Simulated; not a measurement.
# FeCu2SnS4, PBEsol: a self-consistent calculation at fixed positions

Program: an electronic-structure code (development build), plane waves with its own PAW datasets. The cell is a crystal's, with a point defect. It was generated, and needn't be a real material.

## Input

Lengths are in Å, energies in eV and positions fractional. Keys for the starting density, mixing and convergence are left out.

```yaml
crystal:
  lattice:
    - [0.009956, 5.370891, 0.029937]
    - [5.211184, 0.009956, 0.17472]
    - [2.438971, 2.661021, -5.259142]
  atoms:
    - { symbol: Fe, position: [0.012722, 0.004502, 0.986395], spin: 4, spin_axis: [0.29719, 0.71115, -0.63713] }
    - { symbol: Cu, position: [0.506983, 0.50138, 0.991065], spin: 1, spin_axis: [-0.41699, 0.09054, 0.90439] }
    - { symbol: Cu, position: [0.259322, 0.751777, 0.490652], spin: 1, spin_axis: [0.29719, 0.71115, -0.63713] }
    - { symbol: Sn, position: [0.747754, 0.248825, 0.500949] }
    - { symbol: S, position: [0.365093, 0.376695, 0.734952] }
    - { symbol: S, position: [0.629468, 0.119774, 0.254969] }
    - { symbol: S, position: [0.880964, 0.888124, 0.727706] }
    - { symbol: S, position: [0.11719, 0.61995, 0.267938] }
kpoints:
  mp_grid: { grid: [4, 4, 4], shift: [0.0, 0.5, 0.0] }
magnetization:
  noncollinear: true
  spin_orbit: false
scf:
  occupations: { method: fermi_dirac }
hamiltonian:
  pseudopotentials: { kind: paw }
  xc: pbesol
basis:
  ecutwfc: 420
```

## Result

- Free energy: -27117.1510 eV per cell, -3389.6439 eV per atom (its zero depends on the PAW datasets)
- Energy extrapolated to zero smearing: -27117.0972 eV per cell
- Valence electrons: 92
- k-points at the start of the run: 32
- Spin: spinor wavefunctions
- Total spin moment of the cell: about (1.2, 2.8, -2.5) μB

Electrons near each atom are the smooth valence density's integral over a sphere (radii in Å: Fe 1.40, Cu 1.40, Sn 1.40, S 1.32). The spheres may overlap, only waves up to 11 Å⁻¹ are summed, and the values aren't ionic charges. The spin moments are the program's own, under a smooth weight round each atom that overlaps its neighbours', so an atom can show some of a neighbour's spin and they needn't add up to the total.

| Atom | Electrons | Spin moment (x, y, z), μB |
|---|---|---|
| Fe 1 | 15.56 | 0.88, 2.13, -1.88 |
| Cu 2 | 18.57 | 0.03, 0.08, -0.07 |
| Cu 3 | 18.94 | 0.03, 0.07, -0.07 |
| Sn 4 | 12.87 | 0.01, 0.02, -0.02 |
| S 5 | 5.61 | 0.03, 0.08, -0.07 |
| S 6 | 5.59 | 0.03, 0.08, -0.07 |
| S 7 | 5.59 | 0.03, 0.08, -0.07 |
| S 8 | 5.56 | 0.03, 0.07, -0.06 |

Long-wave Fourier components of the smooth valence density, as the integral over the cell of the density times exp(-iG·r), in electrons:

| h k l | d, Å | Re | Im |
|---|---|---|---|
| 0 0 1 | 5.353 | 0.97 | 1.18 |
| 1 0 0 | 4.821 | -3.81 | -6.45 |
| 0 1 0 | 4.805 | -2.71 | 5.59 |
| 1 0 1 | 4.780 | -2.98 | 6.14 |
| 0 1 1 | 4.564 | -2.11 | -6.29 |
| 1 1 1 | 3.743 | 3.21 | -1.00 |
| 1 -1 0 | 3.731 | 3.17 | 0.06 |
| 1 1 0 | 3.149 | 49.6 | 8.48 |
| 1 -1 1 | 3.119 | 49.1 | 12.0 |
| 0 1 -1 | 3.037 | -4.47 | -7.16 |
| 1 -1 -1 | 3.006 | 48.3 | -14.8 |
| 1 1 2 | 2.991 | 48.9 | -7.93 |
| 1 0 -1 | 2.987 | -2.03 | 6.04 |
| 1 0 2 | 2.957 | -2.21 | -6.34 |

This state isn't known to be the ground state.
